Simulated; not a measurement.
# Ta2Co4, PBE: a self-consistent calculation at fixed positions

Program: an electronic-structure code (development build), plane waves with its own PAW datasets. The cell is a known structure type with other elements put in, then strained and with its atoms displaced. It was generated, and needn't be a real material.

## Input

Lengths are in Å, energies in eV and positions fractional. Keys for the starting density, mixing and convergence are left out.

```yaml
crystal:
  lattice:
    - [-0.012528, 4.362601, 0.054899]
    - [3.725322, -2.192301, 0.059264]
    - [-0.09791, -0.054429, -4.23187]
  atoms:
    - { symbol: Ta, position: [0.215572, 0.99361, 0.753974] }
    - { symbol: Ta, position: [0.780846, 0.99146, 0.246334] }
    - { symbol: Co, position: [0.893731, 0.329098, 0.750467] }
    - { symbol: Co, position: [0.115269, 0.661661, 0.244032] }
    - { symbol: Co, position: [0.458221, 0.341415, 0.222822] }
    - { symbol: Co, position: [0.541341, 0.666572, 0.748929] }
kpoints:
  mp_grid: { grid: [5, 5, 4], shift: [0.5, 0.5, 0.5] }
magnetization:
  spin_polarized: false
scf:
  occupations: { method: gaussian, width: 0.0356 }
  lower_state_search: "off"
hamiltonian:
  pseudopotentials: { kind: paw }
  xc: pbe
basis:
  ecutwfc: 420
```

## Result

- Free energy: -40368.0896 eV per cell, -6728.0149 eV per atom (its zero depends on the PAW datasets)
- Energy extrapolated to zero smearing: -40368.0858 eV per cell
- Valence electrons: 94
- k-points at the start of the run: 50
- Spin: not polarised

Electrons near each atom are the smooth valence density's integral over a sphere (radii in Å: Ta 1.40, Co 1.39). The spheres may overlap, only waves up to 11 Å⁻¹ are summed, and the values aren't ionic charges.

| Atom | Electrons |
|---|---|
| Ta 1 | 11.95 |
| Ta 2 | 11.95 |
| Co 3 | 17.53 |
| Co 4 | 17.54 |
| Co 5 | 17.55 |
| Co 6 | 17.57 |

Long-wave Fourier components of the smooth valence density, as its integral over the cell times exp(-iG·r), in electrons:

| h k l | d, Å | Re | Im |
|---|---|---|---|
| 0 0 1 | 4.227 | 3.40 | 0.22 |
| 1 -1 0 | 3.773 | -2.48 | 1.92 |
| 1 0 0 | 3.751 | -2.17 | -0.60 |
| 0 1 0 | 3.716 | -12.0 | 0.74 |
| 1 0 -1 | 2.871 | 8.40 | -1.29 |
| 0 1 -1 | 2.858 | -1.57 | -2.52 |
| 1 -1 1 | 2.817 | -12.1 | -1.86 |
| 1 -1 -1 | 2.813 | 14.3 | -1.31 |
| 1 0 1 | 2.744 | -11.6 | -0.45 |
| 0 1 1 | 2.729 | -0.53 | -0.39 |
| 2 -1 0 | 2.181 | -44.8 | 1.34 |
| 1 -2 0 | 2.160 | 9.52 | -0.22 |
| 1 1 0 | 2.148 | 10.7 | -0.06 |
| 0 0 2 | 2.114 | -47.2 | -4.17 |

This state isn't known to be the ground state.
